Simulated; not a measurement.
# Cd2S6P2, PBE0: a self-consistent calculation at fixed positions

Program: an electronic-structure code (development build), plane waves with its own PAW datasets. The cell is a crystal's, with a point defect. It was generated, and needn't be a real material.

## Input

Lengths are in Å, energies in eV and positions fractional. Keys for the starting density, mixing and convergence are left out.

```yaml
crystal:
  lattice:
    - [3.106527, 5.374182, -0.004943]
    - [-3.09907, 5.369877, -0.012328]
    - [-3.093847, 1.778113, 6.487758]
  atoms:
    - { symbol: Cd, position: [0.316742, 0.35568, 0.982322] }
    - { symbol: Cd, position: [0.687818, 0.666063, 0.989312] }
    - { symbol: S, position: [0.026666, 0.907163, 0.136011] }
    - { symbol: P, position: [0.973866, 0.086513, 0.858638] }
    - { symbol: S, position: [0.779818, 0.151767, 0.252037] }
    - { symbol: S, position: [0.079283, 0.50575, 0.252758] }
    - { symbol: S, position: [0.36934, 0.873514, 0.25935] }
    - { symbol: S, position: [0.23025, 0.889563, 0.729845] }
    - { symbol: S, position: [0.893631, 0.486139, 0.754281] }
    - { symbol: P, position: [0.624068, 0.182021, 0.706179] }
kpoints:
  mp_grid: { grid: [2, 2, 2], shift: [0, 0, 0] }
magnetization:
  spin_polarized: false
scf:
  occupations: { method: fermi_dirac }
hamiltonian:
  pseudopotentials: { kind: paw }
  xc: pbe0
basis:
  ecutwfc: 420
```

## Result

The hybrid ran on the mesh above. Its free energy and density were then corrected to a 4×4×3 mesh, by adding the change that a PBE run showed between the two meshes.

- Free energy: -23441.0235 eV per cell, -2344.1024 eV per atom (its zero depends on the PAW datasets)
- Valence electrons: 86
- k-points at the start of the run: 8
- Spin: not polarised

Electrons near each atom are the smooth valence density's integral over a sphere (radii in Å: Cd 1.40, S 1.32, P 1.39). The spheres may overlap, only waves up to 11 Å⁻¹ are summed, and the values aren't ionic charges.

| Atom | Electrons |
|---|---|
| Cd 1 | 18.62 |
| Cd 2 | 18.73 |
| S 3 | 6.16 |
| P 4 | 6.12 |
| S 5 | 5.36 |
| S 6 | 5.31 |
| S 7 | 5.22 |
| S 8 | 5.47 |
| S 9 | 5.50 |
| P 10 | 4.47 |

Long-wave Fourier components of the smooth valence density, as its integral over the cell times exp(-iG·r), in electrons:

| h k l | d, Å | Re | Im |
|---|---|---|---|
| 0 0 1 | 6.494 | 39.5 | 1.75 |
| 1 0 0 | 5.184 | -2.64 | -0.10 |
| 1 1 0 | 5.183 | -9.65 | -1.15 |
| 0 1 1 | 5.173 | -11.9 | -0.96 |
| 0 1 0 | 4.710 | -10.9 | 0.91 |
| 1 0 -1 | 4.707 | -5.79 | 2.09 |
| 1 1 1 | 4.698 | -10.6 | 0.03 |
| 1 1 -1 | 3.614 | -16.5 | 2.66 |
| 1 0 1 | 3.611 | -9.09 | -1.24 |
| 0 1 2 | 3.601 | -15.3 | -3.11 |
| 0 0 2 | 3.247 | 10.8 | 3.15 |
| 0 1 -1 | 3.159 | -15.9 | 3.99 |
| 1 0 -2 | 3.155 | -14.3 | 2.91 |
| 1 1 2 | 3.149 | -14.9 | -0.76 |

This state isn't known to be the ground state.
